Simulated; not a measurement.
# SbIrMn, PBE +U: a self-consistent calculation at fixed positions

Program: an electronic-structure code (development build), plane waves with its own PAW datasets. The cell is a known structure type with other elements put in, then strained and with its atoms displaced. It was generated, and needn't be a real material.

## Input

Lengths are in Å, energies in eV and positions fractional. Keys for the starting density, mixing and convergence are left out.

```yaml
crystal:
  lattice:
    - [0.079114, 3.160642, 3.194496]
    - [3.066576, 0.169454, 3.104156]
    - [3.100107, 3.103834, 0.135923]
  atoms:
    - { symbol: Sb, position: [0.987943, 0.996174, 0.003522] }
    - { symbol: Ir, position: [0.237159, 0.264942, 0.2587] }
    - { symbol: Mn, position: [0.507463, 0.496111, 0.494021] }
kpoints:
  mp_grid: { grid: [5, 5, 5], shift: [0.5, 0.0, 0.5] }
magnetization:
  spin_polarized: false
scf:
  occupations: { method: fermi_dirac }
  lower_state_search: "off"
hamiltonian:
  pseudopotentials: { kind: paw }
  xc: pbe
  hubbard:
    projectors: all-electron-ortho-atomic
    sites: [{ species: Mn, l: d, u: 2.79, j: 0.88 }]
basis:
  ecutwfc: 420
```

## Result

- Free energy: -22315.4065 eV per cell, -7438.4688 eV per atom (its zero depends on the PAW datasets)
- Energy extrapolated to zero smearing: -22315.3263 eV per cell
- Valence electrons: 47
- k-points at the start of the run: 63
- Spin: not polarised

Electrons near each atom are the smooth valence density's integral over a sphere (radii in Å: Sb 1.40, Ir 1.40, Mn 1.40). The spheres may overlap, only waves up to 11 Å⁻¹ are summed, and the values aren't ionic charges.

| Atom | Electrons |
|---|---|
| Sb 1 | 13.32 |
| Ir 2 | 16.20 |
| Mn 3 | 14.38 |

Eigenvalues of the Hubbard occupation matrices (for one spin):

- Mn 3 3d: 0.42 0.47 0.51 0.76 0.78

Long-wave Fourier components of the smooth valence density, as the integral over the cell of the density times exp(-iG·r), in electrons:

| h k l | d, Å | Re | Im |
|---|---|---|---|
| 1 1 1 | 3.677 | -0.54 | 12.4 |
| 1 0 0 | 3.553 | -0.45 | -10.2 |
| 0 0 1 | 3.468 | -2.02 | -11.9 |
| 0 1 0 | 3.416 | -2.49 | -11.2 |
| 1 1 0 | 3.075 | 9.34 | 0.80 |
| 0 1 1 | 3.042 | 9.43 | 2.18 |
| 1 0 1 | 3.040 | 9.34 | 0.11 |
| 2 1 1 | 2.246 | 21.9 | 0.84 |
| 1 1 2 | 2.190 | 21.2 | -0.02 |
| 1 2 1 | 2.177 | 21.0 | -0.08 |
| 1 0 -1 | 2.149 | 20.7 | 0.80 |
| 1 -1 0 | 2.112 | 20.2 | 0.84 |
| 0 1 -1 | 2.087 | 20.0 | -0.06 |
| 2 2 1 | 1.903 | -2.14 | -4.00 |

This state isn't known to be the ground state. Spin polarisation was switched off, and a magnetic state may lie much lower.
